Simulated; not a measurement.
# Sb2Br6, r2SCAN: a self-consistent calculation at fixed positions

Program: an electronic-structure code (development build), plane waves with its own PAW datasets. The cell is a known structure type with other elements put in, then strained and with its atoms displaced. It was generated, and needn't be a real material.

## Input

Lengths are in Å, energies in eV and positions fractional. Keys for the starting density, mixing and convergence are left out.

```yaml
crystal:
  lattice:
    - [6.706247, 0.039455, -0.012781]
    - [3.318569, -5.939936, -0.004226]
    - [2.190028, 0.015146, -6.419813]
  atoms:
    - { symbol: Sb, position: [0.182325, 0.661556, 0.988111] }
    - { symbol: Sb, position: [0.833194, 0.337424, 0.994433] }
    - { symbol: Br, position: [0.211902, 0.001731, 0.763061] }
    - { symbol: Br, position: [0.786932, 0.004749, 0.237177] }
    - { symbol: Br, position: [0.930187, 0.654325, 0.756663] }
    - { symbol: Br, position: [0.399334, 0.660963, 0.244473] }
    - { symbol: Br, position: [0.08211, 0.353998, 0.24469] }
    - { symbol: Br, position: [0.567751, 0.353249, 0.749828] }
kpoints:
  mp_grid: { grid: [3, 3, 3], shift: [0.5, 0.0, 0.0] }
magnetization:
  spin_polarized: false
scf:
  occupations: { method: fermi_dirac }
  lower_state_search: "off"
hamiltonian:
  pseudopotentials: { kind: paw }
  xc: r2scan
basis:
  ecutwfc: 500
```

## Result

- Free energy: -29759.7372 eV per cell, -3719.9672 eV per atom (its zero depends on the PAW datasets)
- Energy extrapolated to zero smearing: -29759.7372 eV per cell
- Valence electrons: 72
- k-points at the start of the run: 14
- Spin: not polarised

Electrons near each atom are the smooth valence density's integral over a sphere (radii in Å: Sb 1.40, Br 1.40). The spheres may overlap, only waves up to 11 Å⁻¹ are summed, and the values aren't ionic charges.

| Atom | Electrons |
|---|---|
| Sb 1 | 13.03 |
| Sb 2 | 12.90 |
| Br 3 | 6.16 |
| Br 4 | 6.13 |
| Br 5 | 6.14 |
| Br 6 | 6.13 |
| Br 7 | 6.10 |
| Br 8 | 6.13 |

Long-wave Fourier components of the smooth valence density, as the integral over the cell of the density times exp(-iG·r), in electrons:

| h k l | d, Å | Re | Im |
|---|---|---|---|
| 0 0 1 | 6.416 | 27.2 | 1.33 |
| 0 1 0 | 5.959 | -14.9 | 0.21 |
| 1 0 0 | 5.625 | 14.1 | -1.87 |
| 1 1 0 | 5.574 | 15.4 | 0.63 |
| 1 0 1 | 5.004 | 11.6 | -0.36 |
| 1 1 1 | 4.967 | 12.7 | -0.05 |
| 0 1 -1 | 4.368 | -10.8 | 0.94 |
| 0 1 1 | 4.365 | -11.5 | -0.68 |
| 1 0 -1 | 3.730 | 9.10 | -0.79 |
| 1 1 -1 | 3.716 | 10.1 | -0.98 |
| 1 -1 0 | 3.383 | -18.0 | 1.08 |
| 1 2 0 | 3.351 | -17.3 | 0.63 |
| 2 1 1 | 3.300 | 20.5 | -0.86 |
| 1 -1 1 | 3.234 | 0.65 | 1.06 |

This state isn't known to be the ground state.
